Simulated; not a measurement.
# Ru4Nd2, a composed functional: a self-consistent calculation at fixed positions

Program: an electronic-structure code (development build), plane waves with its own PAW datasets. The cell is a slab in vacuum. It was generated, and needn't be a real material.

## Input

Lengths are in Å, energies in eV and positions fractional. Keys for the starting density, mixing and convergence are left out.

```yaml
crystal:
  lattice:
    - [5.512446, 0.0, 0.0]
    - [2.553612, 4.706967, 0.0]
    - [0.0, 0.0, 19.75836188]
  atoms:
    - { symbol: Ru, position: [0.699235, 0.689512, 0.43019761] }
    - { symbol: Ru, position: [0.837761, 0.859884, 0.54094418] }
    - { symbol: Ru, position: [0.676782, 0.20166, 0.43052138] }
    - { symbol: Ru, position: [0.152017, 0.69369, 0.43181984] }
    - { symbol: Nd, position: [0.158581, 0.202846, 0.51378022] }
    - { symbol: Nd, position: [0.527644, 0.520034, 0.56980239] }
kpoints:
  mp_grid: { grid: [4, 4, 1], shift: [0.5, 0.5, 0.0] }
magnetization:
  spin_polarized: false
scf:
  occupations: { method: fermi_dirac, width: 0.0255 }
  lower_state_search: "off"
hamiltonian:
  pseudopotentials: { kind: paw }
  xc: { exchange: rpbe, correlation: lda }
efield:
  axis: 3
  dipole_correction: true
  amplitude: 0.164
basis:
  ecutwfc: 420
```

## Result

- Free energy: -38553.2593 eV per cell, -6425.5432 eV per atom (its zero depends on the PAW datasets)
- Energy extrapolated to zero smearing: -38553.2160 eV per cell
- Valence electrons: 92
- k-points at the start of the run: 8
- Spin: not polarised

Electrons near each atom are the smooth valence density's integral over a sphere (radii in Å: Ru 1.40, Nd 1.40). The spheres may overlap, only waves up to 11 Å⁻¹ are summed, and the values aren't ionic charges.

| Atom | Electrons |
|---|---|
| Ru 1 | 15.04 |
| Ru 2 | 15.05 |
| Ru 3 | 14.97 |
| Ru 4 | 15.00 |
| Nd 5 | 11.63 |
| Nd 6 | 11.61 |

Long-wave Fourier components of the smooth valence density, as its integral over the cell times exp(-iG·r), in electrons:

| h k l | d, Å | Re | Im |
|---|---|---|---|
| 0 0 1 | 19.758 | -84.3 | -9.03 |
| 0 0 2 | 9.879 | 63.6 | 15.3 |
| 0 0 3 | 6.586 | -36.0 | -17.0 |
| 0 0 4 | 4.940 | 8.37 | 13.9 |
| 1 0 0 | 4.845 | 0.23 | 17.9 |
| 0 1 0 | 4.707 | -3.98 | 13.5 |
| 1 0 1 | 4.706 | 1.71 | -16.8 |
| 1 0 -1 | 4.706 | -3.91 | -15.1 |
| 1 1 0 | 4.667 | 5.49 | 13.0 |
| 0 1 1 | 4.579 | 5.38 | -11.4 |
| 0 1 -1 | 4.579 | 0.32 | -12.4 |
| 1 1 1 | 4.542 | -0.92 | -12.2 |
| 1 1 -1 | 4.542 | -7.43 | -11.4 |
| 1 0 2 | 4.350 | -1.31 | 11.8 |

This state isn't known to be the ground state.
